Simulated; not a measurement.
# Cs2Cd2Br6, PBEsol: a self-consistent calculation at fixed positions

Program: an electronic-structure code (development build), plane waves with its own PAW datasets. The cell is a slab in vacuum. It was generated, and needn't be a real material.

## Input

Lengths are in Å, energies in eV and positions fractional. Keys for the starting density, mixing and convergence are left out.

```yaml
crystal:
  lattice:
    - [6.608366, 0.0, 0.0]
    - [0.236548, -7.497119, 0.0]
    - [0.0, 0.0, 21.41777494]
  atoms:
    - { symbol: Cs, position: [0.607622, 0.745373, 0.60313338] }
    - { symbol: Cs, position: [0.131748, 0.750491, 0.3993134] }
    - { symbol: Cd, position: [0.354912, 0.23922, 0.50076423] }
    - { symbol: Cd, position: [0.86413, 0.247449, 0.50076354] }
    - { symbol: Br, position: [0.607841, 0.24867, 0.60038805] }
    - { symbol: Br, position: [0.108392, 0.48882, 0.55048074] }
    - { symbol: Br, position: [0.620927, 0.509611, 0.45215066] }
    - { symbol: Br, position: [0.122533, 0.244164, 0.39686662] }
    - { symbol: Br, position: [0.617387, 0.000789, 0.45270384] }
    - { symbol: Br, position: [0.116845, 0.996171, 0.55386436] }
kpoints:
  mp_grid: { grid: [3, 3, 1], shift: [0.5, 0.5, 0.0] }
magnetization:
  spin_polarized: false
scf:
  occupations: { method: fermi_dirac }
  lower_state_search: "off"
hamiltonian:
  pseudopotentials: { kind: paw }
  xc: pbesol
efield:
  axis: 3
  dipole_correction: true
basis:
  ecutwfc: 420
```

## Result

- Free energy: -43970.4988 eV per cell, -4397.0499 eV per atom (its zero depends on the PAW datasets)
- Energy extrapolated to zero smearing: -43970.4988 eV per cell
- Valence electrons: 100
- k-points at the start of the run: 5
- Spin: not polarised

Electrons near each atom are the smooth valence density's integral over a sphere (radii in Å: Cs 1.40, Cd 1.40, Br 1.40). The spheres may overlap, only waves up to 11 Å⁻¹ are summed, and the values aren't ionic charges.

| Atom | Electrons |
|---|---|
| Cs 1 | 6.67 |
| Cs 2 | 6.67 |
| Cd 3 | 18.70 |
| Cd 4 | 18.69 |
| Br 5 | 6.10 |
| Br 6 | 6.11 |
| Br 7 | 6.08 |
| Br 8 | 6.08 |
| Br 9 | 6.10 |
| Br 10 | 6.10 |

Long-wave Fourier components of the smooth valence density, as its integral over the cell times exp(-iG·r), in electrons:

| h k l | d, Å | Re | Im |
|---|---|---|---|
| 0 0 1 | 21.418 | -91.0 | 0.58 |
| 0 0 2 | 10.709 | 68.3 | -0.99 |
| 0 1 0 | 7.497 | 1.64 | -35.0 |
| 0 0 3 | 7.139 | -42.0 | 1.13 |
| 0 1 1 | 7.076 | -1.37 | 34.9 |
| 0 1 -1 | 7.076 | -1.77 | 35.0 |
| 1 0 0 | 6.605 | 0.04 | -1.45 |
| 1 0 1 | 6.312 | -5.35 | -4.44 |
| 1 0 -1 | 6.312 | 5.03 | 6.74 |
| 0 1 2 | 6.142 | 0.82 | -34.8 |
| 0 1 -2 | 6.142 | 1.95 | -34.9 |
| 1 0 2 | 5.622 | 6.94 | 6.50 |
| 1 0 -2 | 5.622 | -6.05 | -7.34 |
| 0 0 4 | 5.354 | 21.9 | -1.03 |

This state isn't known to be the ground state.
